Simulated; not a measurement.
# Nd2Ni10, PBE: a self-consistent calculation at fixed positions

Program: an electronic-structure code (development build), plane waves with its own PAW datasets. The cell is strained, with displaced atoms. It was generated, and needn't be a real material.

## Input

Lengths are in Å, energies in eV and positions fractional. Keys for the starting density, mixing and convergence are left out.

```yaml
crystal:
  lattice:
    - [2.543215, 4.334072, -0.079999]
    - [-2.62434, 4.306663, 3.891382]
    - [2.552812, -4.41386, 3.962387]
  atoms:
    - { symbol: Nd, position: [0.023176, 0.989449, 0.006788] }
    - { symbol: Nd, position: [0.003759, 0.497284, 0.503313] }
    - { symbol: Ni, position: [0.335544, 0.671585, 0.337806] }
    - { symbol: Ni, position: [0.319201, 0.163786, 0.82541] }
    - { symbol: Ni, position: [0.679046, 0.831884, 0.17091] }
    - { symbol: Ni, position: [0.673783, 0.33218, 0.663694] }
    - { symbol: Ni, position: [0.506592, 0.517517, 0.008235] }
    - { symbol: Ni, position: [0.500085, 0.001832, 0.495761] }
    - { symbol: Ni, position: [0.502408, 0.264927, 0.24245] }
    - { symbol: Ni, position: [0.5019, 0.749774, 0.746381] }
    - { symbol: Ni, position: [0.990296, 0.498631, 0.986851] }
    - { symbol: Ni, position: [0.998491, 0.007844, 0.5135] }
kpoints:
  mp_grid: { grid: [4, 3, 3], shift: [0.0, 0.0, 0.0] }
magnetization:
  spin_polarized: false
scf:
  occupations: { method: fermi_dirac }
  lower_state_search: "off"
hamiltonian:
  pseudopotentials: { kind: paw }
  xc: pbe
basis:
  ecutwfc: 420
```

## Result

- Free energy: -73059.4017 eV per cell, -6088.2835 eV per atom (its zero depends on the PAW datasets)
- Energy extrapolated to zero smearing: -73058.6403 eV per cell
- Valence electrons: 208
- k-points at the start of the run: 19
- Spin: not polarised

Electrons near each atom are the smooth valence density's integral over a sphere (radii in Å: Nd 1.40, Ni 1.38). The spheres may overlap, only waves up to 11 Å⁻¹ are summed, and the values aren't ionic charges.

| Atom | Electrons |
|---|---|
| Nd 1 | 11.58 |
| Nd 2 | 11.59 |
| Ni 3 | 17.81 |
| Ni 4 | 17.82 |
| Ni 5 | 17.81 |
| Ni 6 | 17.83 |
| Ni 7 | 17.80 |
| Ni 8 | 17.77 |
| Ni 9 | 17.73 |
| Ni 10 | 17.81 |
| Ni 11 | 17.81 |
| Ni 12 | 17.83 |

Long-wave Fourier components of the smooth valence density, as the integral over the cell of the density times exp(-iG·r), in electrons:

| h k l | d, Å | Re | Im |
|---|---|---|---|
| 0 1 0 | 5.886 | -0.84 | 1.72 |
| 0 0 1 | 5.876 | -1.39 | 1.51 |
| 0 1 -1 | 4.439 | -44.7 | 1.06 |
| 1 0 0 | 4.398 | -41.1 | 0.95 |
| 1 1 -1 | 4.346 | -45.4 | 0.55 |
| 1 0 -1 | 4.294 | -0.43 | -3.90 |
| 1 1 0 | 4.170 | 1.44 | -6.46 |
| 0 1 1 | 3.925 | -12.5 | 3.64 |
| 1 -1 0 | 3.107 | 2.12 | -0.11 |
| 1 1 -2 | 3.067 | -1.28 | 3.76 |
| 1 0 1 | 3.056 | 2.53 | 4.43 |
| 1 2 -1 | 3.023 | 1.97 | 2.66 |
| 1 -1 -1 | 2.972 | 15.2 | -1.00 |
| 1 0 -2 | 2.953 | 10.8 | -1.10 |

This state isn't known to be the ground state. Spin polarisation was switched off, and a magnetic state may lie much lower.
